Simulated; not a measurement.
# Sn4La4, r2SCAN: a self-consistent calculation at fixed positions

Program: an electronic-structure code (development build), plane waves with its own PAW datasets. The cell is a known structure type with other elements put in, at an estimated volume. It was generated, and needn't be a real material.

## Input

Lengths are in Å, energies in eV and positions fractional. Keys for the starting density, mixing and convergence are left out.

```yaml
crystal:
  lattice:
    - [4.784295, 0.0, 0.0]
    - [2.392148, -7.223142, 0.0]
    - [0.0, 0.0, -7.078322]
  atoms:
    - { symbol: Sn, position: [0.40206, 0.19588, 0.44428] }
    - { symbol: Sn, position: [0.59794, 0.80412, 0.94428] }
    - { symbol: Sn, position: [0.59794, 0.80412, 0.55572] }
    - { symbol: Sn, position: [0.40206, 0.19588, 0.05572] }
    - { symbol: La, position: [0.04827, 0.90346, 0.25] }
    - { symbol: La, position: [0.95173, 0.09654, 0.75] }
    - { symbol: La, position: [0.22565, 0.5487, 0.75] }
    - { symbol: La, position: [0.77435, 0.4513, 0.25] }
kpoints:
  mp_grid: { grid: [4, 3, 3], shift: [0.0, 0.0, 0.5] }
magnetization:
  spin_polarized: false
scf:
  occupations: { method: fermi_dirac, width: 0.0341 }
  lower_state_search: "off"
hamiltonian:
  pseudopotentials: { kind: paw }
  xc: r2scan
basis:
  ecutwfc: 500
```

## Result

- Free energy: -49220.2843 eV per cell, -6152.5355 eV per atom (its zero depends on the PAW datasets)
- Energy extrapolated to zero smearing: -49220.2700 eV per cell
- Valence electrons: 100
- k-points at the start of the run: 14
- Spin: not polarised

Electrons near each atom are the smooth valence density's integral over a sphere (radii in Å: Sn 1.40, La 1.40). The spheres may overlap, only waves up to 11 Å⁻¹ are summed, and the values aren't ionic charges.

| Atom | Electrons |
|---|---|
| Sn 1 | 12.45 |
| Sn 2 | 12.45 |
| Sn 3 | 12.45 |
| Sn 4 | 12.45 |
| La 5 | 8.21 |
| La 6 | 8.21 |
| La 7 | 8.17 |
| La 8 | 8.17 |

Long-wave Fourier components of the smooth valence density, as its integral over the cell times exp(-iG·r), in electrons:

| h k l | d, Å | Re | Im |
|---|---|---|---|
| 0 1 0 | 7.223 | 14.4 | 0.00 |
| 0 1 1 | 5.056 | -10.7 | 0.00 |
| 0 1 -1 | 5.056 | 10.7 | 0.00 |
| 1 0 0 | 4.542 | -20.4 | 0.00 |
| 1 1 0 | 4.542 | -20.4 | 0.00 |
| 0 2 0 | 3.612 | -17.5 | 0.00 |
| 0 0 2 | 3.539 | 8.55 | 0.00 |
| 1 -1 0 | 3.394 | 11.6 | 0.00 |
| 1 2 0 | 3.394 | 11.6 | 0.00 |
| 0 2 1 | 3.217 | 5.97 | 0.00 |
| 0 2 -1 | 3.217 | -5.97 | 0.00 |
| 0 1 2 | 3.178 | 9.80 | 0.00 |
| 0 1 -2 | 3.178 | 9.80 | 0.00 |
| 1 2 1 | 3.060 | 24.6 | 0.00 |

This state isn't known to be the ground state.
